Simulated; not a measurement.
# Cu2Re4S8, PBE: a self-consistent calculation at fixed positions

Program: an electronic-structure code (development build), plane waves with its own PAW datasets. The cell is a known structure type with other elements put in, then strained and with its atoms displaced. It was generated, and needn't be a real material.

## Input

Lengths are in Å, energies in eV and positions fractional. Keys for the starting density, mixing and convergence are left out.

```yaml
crystal:
  lattice:
    - [-0.05839, 4.918462, 4.89267]
    - [4.817151, 0.014419, 4.819862]
    - [4.823219, 4.851722, 0.00835]
  atoms:
    - { symbol: Cu, position: [0.997783, 0.000235, 0.008188] }
    - { symbol: Cu, position: [0.257785, 0.247117, 0.253297] }
    - { symbol: Re, position: [0.622879, 0.620626, 0.6301] }
    - { symbol: Re, position: [0.129514, 0.632357, 0.614906] }
    - { symbol: Re, position: [0.622527, 0.626849, 0.125462] }
    - { symbol: Re, position: [0.627902, 0.126853, 0.621005] }
    - { symbol: S, position: [0.392561, 0.370751, 0.395682] }
    - { symbol: S, position: [0.409445, 0.865476, 0.864782] }
    - { symbol: S, position: [0.37532, 0.386956, 0.849861] }
    - { symbol: S, position: [0.870107, 0.393129, 0.863642] }
    - { symbol: S, position: [0.847653, 0.393373, 0.382464] }
    - { symbol: S, position: [0.855084, 0.866812, 0.856947] }
    - { symbol: S, position: [0.392568, 0.84384, 0.386565] }
    - { symbol: S, position: [0.87481, 0.861231, 0.411611] }
kpoints:
  mp_grid: { grid: [3, 3, 3], shift: [0.5, 0.5, 0.0] }
magnetization:
  spin_polarized: false
scf:
  occupations: { method: fermi_dirac, width: 0.0671 }
  lower_state_search: "off"
hamiltonian:
  pseudopotentials: { kind: paw }
  xc: pbe
basis:
  ecutwfc: 420
```

## Result

- Free energy: -63939.6904 eV per cell, -4567.1207 eV per atom (its zero depends on the PAW datasets)
- Energy extrapolated to zero smearing: -63939.5666 eV per cell
- Valence electrons: 146
- k-points at the start of the run: 14
- Spin: not polarised

Electrons near each atom are the smooth valence density's integral over a sphere (radii in Å: Cu 1.40, Re 1.40, S 1.32). The spheres may overlap, only waves up to 11 Å⁻¹ are summed, and the values aren't ionic charges.

| Atom | Electrons |
|---|---|
| Cu 1 | 18.77 |
| Cu 2 | 18.83 |
| Re 3 | 14.07 |
| Re 4 | 14.12 |
| Re 5 | 14.05 |
| Re 6 | 14.19 |
| S 7 | 5.83 |
| S 8 | 5.78 |
| S 9 | 5.74 |
| S 10 | 5.71 |
| S 11 | 5.75 |
| S 12 | 5.83 |
| S 13 | 5.83 |
| S 14 | 5.84 |

Long-wave Fourier components of the smooth valence density, as its integral over the cell times exp(-iG·r), in electrons:

| h k l | d, Å | Re | Im |
|---|---|---|---|
| 1 0 0 | 5.688 | -3.87 | 2.69 |
| 1 1 1 | 5.597 | -2.23 | -3.45 |
| 0 0 1 | 5.585 | -3.86 | 1.66 |
| 0 1 0 | 5.575 | -1.86 | 2.40 |
| 1 0 1 | 4.877 | -0.75 | 0.46 |
| 1 1 0 | 4.851 | 0.87 | 0.72 |
| 0 1 1 | 4.849 | 0.12 | -0.94 |
| 2 1 1 | 3.468 | 31.3 | -2.18 |
| 1 -1 0 | 3.457 | 31.1 | -0.54 |
| 1 0 -1 | 3.452 | 31.0 | 1.10 |
| 1 1 2 | 3.421 | 31.3 | -1.56 |
| 0 1 -1 | 3.411 | 30.9 | 0.86 |
| 1 2 1 | 3.407 | 30.9 | -3.32 |
| 2 0 1 | 2.964 | 26.3 | 23.8 |

This state isn't known to be the ground state.
